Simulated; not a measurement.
# V6Pd2, PBE: a self-consistent calculation at fixed positions

Program: an electronic-structure code (development build), plane waves with its own PAW datasets. The cell is disordered. It was generated, and needn't be a real material.

## Input

Lengths are in Å, energies in eV and positions fractional. Keys for the starting density, mixing and convergence are left out.

```yaml
crystal:
  lattice:
    - [4.401448, -0.339665, -1.001744]
    - [0.149606, 4.883243, 0.348262]
    - [-0.033361, 0.266341, 5.746872]
  atoms:
    - { symbol: V, position: [0.321975, 0.706116, 0.190358] }
    - { symbol: V, position: [0.45848, 0.995303, 0.542875] }
    - { symbol: V, position: [0.196383, 0.489163, 0.797124] }
    - { symbol: V, position: [0.636719, 0.496005, 0.590584] }
    - { symbol: V, position: [0.823693, 0.443281, 0.212122] }
    - { symbol: V, position: [0.895567, 0.928922, 0.342842] }
    - { symbol: Pd, position: [0.995987, 0.006517, 0.780308] }
    - { symbol: Pd, position: [0.533297, 0.098399, 0.962284] }
kpoints:
  mp_grid: { grid: [4, 4, 3], shift: [0.5, 0.0, 0.5] }
magnetization:
  spin_polarized: false
scf:
  occupations: { method: fermi_dirac }
  lower_state_search: "off"
hamiltonian:
  pseudopotentials: { kind: paw }
  xc: pbe
basis:
  ecutwfc: 420
```

## Result

- Free energy: -31416.0827 eV per cell, -3927.0103 eV per atom (its zero depends on the PAW datasets)
- Energy extrapolated to zero smearing: -31415.8771 eV per cell
- Valence electrons: 114
- k-points at the start of the run: 24
- Spin: not polarised

Electrons near each atom are the smooth valence density's integral over a sphere (radii in Å: V 1.40, Pd 1.40). The spheres may overlap, only waves up to 11 Å⁻¹ are summed, and the values aren't ionic charges.

| Atom | Electrons |
|---|---|
| V 1 | 12.46 |
| V 2 | 12.45 |
| V 3 | 12.27 |
| V 4 | 12.39 |
| V 5 | 12.24 |
| V 6 | 12.46 |
| Pd 7 | 17.63 |
| Pd 8 | 17.75 |

Long-wave Fourier components of the smooth valence density, as the integral over the cell of the density times exp(-iG·r), in electrons:

| h k l | d, Å | Re | Im |
|---|---|---|---|
| 0 0 1 | 5.567 | 1.75 | 8.10 |
| 0 1 0 | 4.861 | 13.3 | 1.29 |
| 1 0 0 | 4.402 | -4.76 | 5.09 |
| 1 0 -1 | 3.907 | -9.62 | -8.93 |
| 0 1 1 | 3.871 | 13.5 | 0.31 |
| 0 1 -1 | 3.483 | -10.1 | -15.0 |
| 1 -1 0 | 3.322 | -8.80 | -2.79 |
| 1 -1 -1 | 3.216 | -11.9 | -7.78 |
| 1 1 0 | 3.208 | 9.60 | 5.41 |
| 1 0 1 | 3.128 | 8.82 | -6.53 |
| 1 1 -1 | 2.900 | 5.49 | 13.7 |
| 0 0 2 | 2.784 | -12.7 | 0.58 |
| 1 1 1 | 2.673 | -10.1 | 7.99 |
| 1 0 -2 | 2.636 | -33.1 | -9.45 |

This state isn't known to be the ground state.
